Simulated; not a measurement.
# Li3LaBi2, r2SCAN: a self-consistent calculation at fixed positions

Program: an electronic-structure code (development build), plane waves with its own PAW datasets. The cell is strained, with displaced atoms. It was generated, and needn't be a real material.

## Input

Lengths are in Å, energies in eV and positions fractional. Keys for the starting density, mixing and convergence are left out.

```yaml
crystal:
  lattice:
    - [4.599616, 0.025237, 0.034676]
    - [-2.277952, 3.997215, 0.094871]
    - [0.055641, 0.207901, 7.445799]
  atoms:
    - { symbol: Li, position: [0.303844, 0.648349, 0.625936] }
    - { symbol: Li, position: [0.697102, 0.387848, 0.346805] }
    - { symbol: Li, position: [0.047095, 0.058862, 0.523629] }
    - { symbol: La, position: [0.996371, 0.96824, 0.007243] }
    - { symbol: Bi, position: [0.401538, 0.691373, 0.272638] }
    - { symbol: Bi, position: [0.698958, 0.309108, 0.722533] }
kpoints:
  mp_grid: { grid: [5, 5, 3], shift: [0.0, 0.0, 0.0] }
magnetization:
  spin_polarized: false
scf:
  occupations: { method: fermi_dirac }
  lower_state_search: "off"
hamiltonian:
  pseudopotentials: { kind: paw }
  xc: r2scan
basis:
  ecutwfc: 500
```

## Result

- Free energy: -31706.6730 eV per cell, -5284.4455 eV per atom (its zero depends on the PAW datasets)
- Energy extrapolated to zero smearing: -31706.6684 eV per cell
- Valence electrons: 50
- k-points at the start of the run: 38
- Spin: not polarised

Electrons near each atom are the smooth valence density's integral over a sphere (radii in Å: Li 1.40, La 1.40, Bi 1.40). The spheres may overlap, only waves up to 11 Å⁻¹ are summed, and the values aren't ionic charges.

| Atom | Electrons |
|---|---|
| Li 1 | 2.94 |
| Li 2 | 2.94 |
| Li 3 | 2.61 |
| La 4 | 8.15 |
| Bi 5 | 13.15 |
| Bi 6 | 13.10 |

Long-wave Fourier components of the smooth valence density, as its integral over the cell times exp(-iG·r), in electrons:

| h k l | d, Å | Re | Im |
|---|---|---|---|
| 0 0 1 | 7.436 | -1.25 | -0.36 |
| 1 0 0 | 4.006 | -5.22 | 3.36 |
| 0 1 0 | 4.005 | -2.68 | 0.75 |
| 1 -1 0 | 3.971 | -4.61 | 2.33 |
| 0 0 2 | 3.718 | -12.0 | -1.80 |
| 0 1 1 | 3.611 | 21.6 | 2.10 |
| 1 0 1 | 3.588 | -5.59 | 5.05 |
| 1 -1 -1 | 3.525 | -6.27 | 3.55 |
| 1 -1 1 | 3.481 | 17.5 | -6.27 |
| 1 0 -1 | 3.469 | 16.3 | -4.52 |
| 0 1 -1 | 3.447 | -9.08 | 1.10 |
| 0 1 2 | 2.804 | 8.73 | -0.58 |
| 1 0 2 | 2.782 | 13.1 | -5.05 |
| 1 -1 -2 | 2.735 | 12.4 | -3.15 |

This state isn't known to be the ground state.
